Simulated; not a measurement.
# Th, PBEsol: a self-consistent calculation at fixed positions

Program: an electronic-structure code (development build), plane waves with its own PAW datasets. The system is an isolated atom, molecule or cluster in a periodic box.

## Input

Lengths are in Å, energies in eV and positions fractional. Keys for the starting density, mixing and convergence are left out.

```yaml
crystal:
  lattice:
    - [9.751277, 0.0, 0.0]
    - [0.0, 9.479038, 0.0]
    - [0.0, 0.0, 9.98818]
  atoms:
    - { symbol: Th, position: [0.5, 0.5, 0.5], spin: 2.0 }
kpoints:
  mp_grid: { grid: [1, 1, 1], shift: [0.0, 0.0, 0.0] }
magnetization:
  spin_polarized: true
scf:
  occupations: { method: fermi_dirac }
hamiltonian:
  pseudopotentials: { kind: paw }
  xc: pbesol
basis:
  ecutwfc: 420
```

## Result

- Free energy: -13049.3299 eV per cell, -13049.3299 eV per atom (its zero depends on the PAW datasets)
- Energy extrapolated to zero smearing: -13049.1414 eV per cell
- Valence electrons: 12
- k-points at the start of the run: 1 (the crystal's symmetry wasn't imposed)
- Spin: collinear
- Total spin moment of the cell: about 2.0 μB

Electrons near each atom are the smooth valence density's integral over a sphere (radii in Å: Th 1.40). The spheres may overlap, only waves up to 11 Å⁻¹ are summed, and the values aren't ionic charges. The spin moments are the program's own, from other spheres that don't overlap.

| Atom | Electrons | Spin moment, μB |
|---|---|---|
| Th 1 | 8.42 | 1.98 |

Long-wave Fourier components of the smooth valence density, as its integral over the cell times exp(-iG·r), in electrons:

| h k l | d, Å | Re | Im |
|---|---|---|---|
| 0 0 1 | 9.988 | -10.5 | 0.00 |
| 1 0 0 | 9.751 | -10.5 | 0.00 |
| 0 1 0 | 9.479 | -10.4 | 0.00 |
| 1 0 1 | 6.977 | 9.27 | 0.00 |
| 1 0 -1 | 6.977 | 9.25 | 0.00 |
| 0 1 1 | 6.876 | 9.20 | 0.00 |
| 0 1 -1 | 6.876 | 9.19 | 0.00 |
| 1 1 0 | 6.797 | 9.15 | 0.00 |
| 1 -1 0 | 6.797 | 9.13 | 0.00 |
| 1 1 1 | 5.619 | -8.21 | 0.00 |
| 1 1 -1 | 5.619 | -8.13 | 0.00 |
| 1 -1 1 | 5.619 | -8.14 | 0.00 |
| 1 -1 -1 | 5.619 | -8.13 | 0.00 |
| 0 0 2 | 4.994 | 7.51 | 0.00 |

This state isn't known to be the ground state.
